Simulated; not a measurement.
# PbNiO6Sr2, a composed functional: a self-consistent calculation at fixed positions

Program: an electronic-structure code (development build), plane waves with its own PAW datasets. The cell is a slab in vacuum. It was generated, and needn't be a real material.

## Input

Lengths are in Å, energies in eV and positions fractional. Keys for the starting density, mixing and convergence are left out.

```yaml
crystal:
  lattice:
    - [5.909617, 0.0, 0.0]
    - [-0.051956, 5.768963, 0.0]
    - [0.0, 0.0, 12.093878]
  atoms:
    - { symbol: Pb, position: [0.633755, 0.372758, 0.089485] }
    - { symbol: Ni, position: [0.129296, 0.869364, 0.09152] }
    - { symbol: O, position: [0.388922, 0.609417, 0.068803] }
    - { symbol: O, position: [0.162277, 0.844288, 0.258328] }
    - { symbol: O, position: [0.878677, 0.130442, 0.110123] }
    - { symbol: O, position: [0.611352, 0.41266, 0.253802] }
    - { symbol: O, position: [0.882741, 0.614447, 0.09293] }
    - { symbol: O, position: [0.391982, 0.12345, 0.088995] }
    - { symbol: Sr, position: [0.135653, 0.36755, 0.259813] }
    - { symbol: Sr, position: [0.62801, 0.867496, 0.257517] }
kpoints:
  mp_grid: { grid: [3, 3, 1], shift: [0.5, 0.0, 0.0] }
magnetization:
  spin_polarized: false
scf:
  occupations: { method: gaussian, width: 0.0111 }
  lower_state_search: "off"
hamiltonian:
  pseudopotentials: { kind: paw }
  xc: { exchange: slater, correlation: lda }
basis:
  ecutwfc: 420
```

## Result

- Free energy: -27588.9172 eV per cell, -2758.8917 eV per atom (its zero depends on the PAW datasets)
- Energy extrapolated to zero smearing: -27588.9162 eV per cell
- Valence electrons: 88
- k-points at the start of the run: 5
- Spin: not polarised

Electrons near each atom are the smooth valence density's integral over a sphere (radii in Å: Pb 1.40, Ni 1.38, O 0.95, Sr 1.40). The spheres may overlap, only waves up to 11 Å⁻¹ are summed, and the values aren't ionic charges.

| Atom | Electrons |
|---|---|
| Pb 1 | 12.69 |
| Ni 2 | 17.28 |
| O 3 | 5.49 |
| O 4 | 5.43 |
| O 5 | 5.53 |
| O 6 | 5.60 |
| O 7 | 5.53 |
| O 8 | 5.52 |
| Sr 9 | 7.93 |
| Sr 10 | 7.94 |

Long-wave Fourier components of the smooth valence density, as its integral over the cell times exp(-iG·r), in electrons:

| h k l | d, Å | Re | Im |
|---|---|---|---|
| 0 0 1 | 12.094 | 44.8 | -59.9 |
| 0 0 2 | 6.047 | -6.03 | -43.3 |
| 1 0 0 | 5.909 | 1.46 | -4.32 |
| 0 1 0 | 5.769 | 0.74 | 4.83 |
| 1 0 1 | 5.309 | -0.16 | -4.01 |
| 1 0 -1 | 5.309 | 4.18 | -1.61 |
| 0 1 1 | 5.207 | 4.48 | 2.38 |
| 0 1 -1 | 5.207 | -1.04 | 3.60 |
| 1 0 2 | 4.226 | -0.90 | -5.88 |
| 1 0 -2 | 4.226 | 2.63 | 2.43 |
| 0 1 2 | 4.174 | 3.32 | -2.52 |
| 0 1 -2 | 4.174 | -1.24 | 4.79 |
| 1 -1 0 | 4.147 | -1.27 | -22.0 |
| 1 1 0 | 4.110 | 22.6 | -1.17 |

This state isn't known to be the ground state.
